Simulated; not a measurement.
# Cs4Zr4Se12Cu4, PBE: a self-consistent calculation at fixed positions

Program: an electronic-structure code (development build), plane waves with its own PAW datasets. The cell is a crystal's, with a point defect. It was generated, and needn't be a real material.

## Input

Lengths are in Å, energies in eV and positions fractional. Keys for the starting density, mixing and convergence are left out.

```yaml
crystal:
  lattice:
    - [7.643289, -0.108408, -0.099638]
    - [2.020821, -7.855594, -0.04044]
    - [3.952032, -0.074234, -10.34517]
  atoms:
    - { symbol: Cs, position: [0.498858, 0.505372, 0.743833] }
    - { symbol: Cs, position: [0.98313, 0.505017, 0.764028] }
    - { symbol: Cs, position: [0.000576, 0.487435, 0.249755] }
    - { symbol: Cs, position: [0.49855, 0.49012, 0.249883] }
    - { symbol: Zr, position: [0.991563, 0.9964, 0.997514] }
    - { symbol: Zr, position: [0.502917, 0.001175, 0.980535] }
    - { symbol: Zr, position: [0.248916, 0.982748, 0.485891] }
    - { symbol: Zr, position: [0.749473, 0.980554, 0.512086] }
    - { symbol: Se, position: [0.361879, 0.092247, 0.751566] }
    - { symbol: Cu, position: [0.856812, 0.060998, 0.748607] }
    - { symbol: Cu, position: [0.15327, 0.912668, 0.265201] }
    - { symbol: Cu, position: [0.636181, 0.899192, 0.263341] }
    - { symbol: Se, position: [0.236206, 0.216895, 0.951655] }
    - { symbol: Se, position: [0.712219, 0.222411, 0.956206] }
    - { symbol: Cu, position: [0.077168, 0.764802, 0.456757] }
    - { symbol: Se, position: [0.584534, 0.79307, 0.447594] }
    - { symbol: Se, position: [0.262612, 0.775164, 0.046781] }
    - { symbol: Se, position: [0.779032, 0.769365, 0.04114] }
    - { symbol: Se, position: [0.434399, 0.211318, 0.551751] }
    - { symbol: Se, position: [0.931125, 0.220521, 0.553166] }
    - { symbol: Se, position: [0.157191, 0.877375, 0.751421] }
    - { symbol: Se, position: [0.649461, 0.904188, 0.748325] }
    - { symbol: Se, position: [0.329541, 0.102957, 0.259113] }
    - { symbol: Se, position: [0.849777, 0.122729, 0.247899] }
kpoints:
  mp_grid: { grid: [3, 3, 2], shift: [0.0, 0.0, 0.5] }
magnetization:
  spin_polarized: false
scf:
  occupations: { method: fermi_dirac }
  lower_state_search: "off"
hamiltonian:
  pseudopotentials: { kind: paw }
  xc: pbe
basis:
  ecutwfc: 420
```

## Result

- Free energy: -131562.5362 eV per cell, -5481.7723 eV per atom (its zero depends on the PAW datasets)
- Energy extrapolated to zero smearing: -131562.3372 eV per cell
- Valence electrons: 352
- k-points at the start of the run: 9
- Spin: not polarised

Electrons near each atom are the smooth valence density's integral over a sphere (radii in Å: Cs 1.40, Zr 1.40, Se 1.40, Cu 1.40). The spheres may overlap, only waves up to 11 Å⁻¹ are summed, and the values aren't ionic charges.

| Atom | Electrons |
|---|---|
| Cs 1 | 6.71 |
| Cs 2 | 6.72 |
| Cs 3 | 6.72 |
| Cs 4 | 6.73 |
| Zr 5 | 10.06 |
| Zr 6 | 10.22 |
| Zr 7 | 10.16 |
| Zr 8 | 10.22 |
| Se 9 | 15.47 |
| Cu 10 | 18.85 |
| Cu 11 | 18.72 |
| Cu 12 | 18.88 |
| Se 13 | 15.37 |
| Se 14 | 15.20 |
| Cu 15 | 18.56 |
| Se 16 | 15.57 |
| Se 17 | 15.18 |
| Se 18 | 15.18 |
| Se 19 | 15.28 |
| Se 20 | 15.18 |
| Se 21 | 15.19 |
| Se 22 | 15.49 |
| Se 23 | 15.27 |
| Se 24 | 15.10 |

Long-wave Fourier components of the smooth valence density, as its integral over the cell times exp(-iG·r), in electrons:

| h k l | d, Å | Re | Im |
|---|---|---|---|
| 0 0 1 | 10.293 | -5.99 | -1.34 |
| 0 1 0 | 7.826 | 140 | 10.3 |
| 1 0 1 | 6.995 | -9.54 | 0.89 |
| 1 0 0 | 6.890 | 3.68 | 0.52 |
| 0 1 1 | 6.240 | 24.5 | -5.11 |
| 0 1 -1 | 6.220 | -35.5 | -7.96 |
| 1 1 1 | 6.018 | -12.5 | 0.14 |
| 1 1 0 | 5.941 | 0.88 | 6.86 |
| 0 0 2 | 5.146 | -13.4 | 11.5 |
| 1 0 2 | 5.084 | 7.69 | -3.78 |
| 1 0 -1 | 4.964 | 4.07 | 2.62 |
| 1 1 2 | 4.674 | -0.62 | 1.06 |
| 1 -1 1 | 4.667 | -0.86 | 0.47 |
| 1 -1 0 | 4.639 | -4.10 | -4.13 |

This state isn't known to be the ground state.
